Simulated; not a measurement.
# GdP3, r2SCAN: a self-consistent calculation at fixed positions

Program: an electronic-structure code (development build), plane waves with its own PAW datasets. The cell is a known structure type with other elements put in, at an estimated volume. It was generated, and needn't be a real material.

## Input

Lengths are in Å, energies in eV and positions fractional. Keys for the starting density, mixing and convergence are left out.

```yaml
crystal:
  lattice:
    - [4.28966, 0.0, 0.0]
    - [0.0, 4.28966, 0.0]
    - [0.0, 0.0, 4.28966]
  atoms:
    - { symbol: Gd, position: [0.0, 0.0, 0.0] }
    - { symbol: P, position: [0.0, 0.5, 0.5] }
    - { symbol: P, position: [0.5, 0.0, 0.5] }
    - { symbol: P, position: [0.5, 0.5, 0.0] }
kpoints:
  mp_grid: { grid: [4, 4, 4], shift: [0.5, 0.5, 0.5] }
magnetization:
  spin_polarized: false
scf:
  occupations: { method: gaussian, width: 0.075 }
  lower_state_search: standard
hamiltonian:
  pseudopotentials: { kind: paw }
  xc: r2scan
basis:
  ecutwfc: 500
```

## Result

- Free energy: -11616.9888 eV per cell, -2904.2472 eV per atom (its zero depends on the PAW datasets)
- Energy extrapolated to zero smearing: -11616.9823 eV per cell
- Valence electrons: 33
- k-points at the start of the run: 32 (the crystal's symmetry wasn't imposed)
- Spin: not polarised

Electrons near each atom are the smooth valence density's integral over a sphere (radii in Å: Gd 1.40, P 1.39). The spheres may overlap, only waves up to 11 Å⁻¹ are summed, and the values aren't ionic charges.

| Atom | Electrons |
|---|---|
| Gd 1 | 15.83 |
| P 2 | 4.18 |
| P 3 | 4.18 |
| P 4 | 4.18 |

Long-wave Fourier components of the smooth valence density, as its integral over the cell times exp(-iG·r), in electrons:

| h k l | d, Å | Re | Im |
|---|---|---|---|
| 0 0 1 | 4.290 | 10.4 | 0.00 |
| 0 1 0 | 4.290 | 10.4 | 0.00 |
| 1 0 0 | 4.290 | 10.4 | 0.00 |
| 0 1 1 | 3.033 | 8.77 | 0.00 |
| 0 1 -1 | 3.033 | 8.78 | 0.00 |
| 1 0 1 | 3.033 | 8.77 | 0.00 |
| 1 0 -1 | 3.033 | 8.78 | 0.00 |
| 1 1 0 | 3.033 | 8.77 | 0.00 |
| 1 -1 0 | 3.033 | 8.78 | 0.00 |
| 1 1 1 | 2.477 | 11.6 | 0.00 |
| 1 1 -1 | 2.477 | 11.6 | 0.00 |
| 1 -1 1 | 2.477 | 11.6 | 0.00 |
| 1 -1 -1 | 2.477 | 11.6 | 0.00 |
| 0 0 2 | 2.145 | 8.71 | 0.00 |

This state isn't known to be the ground state.
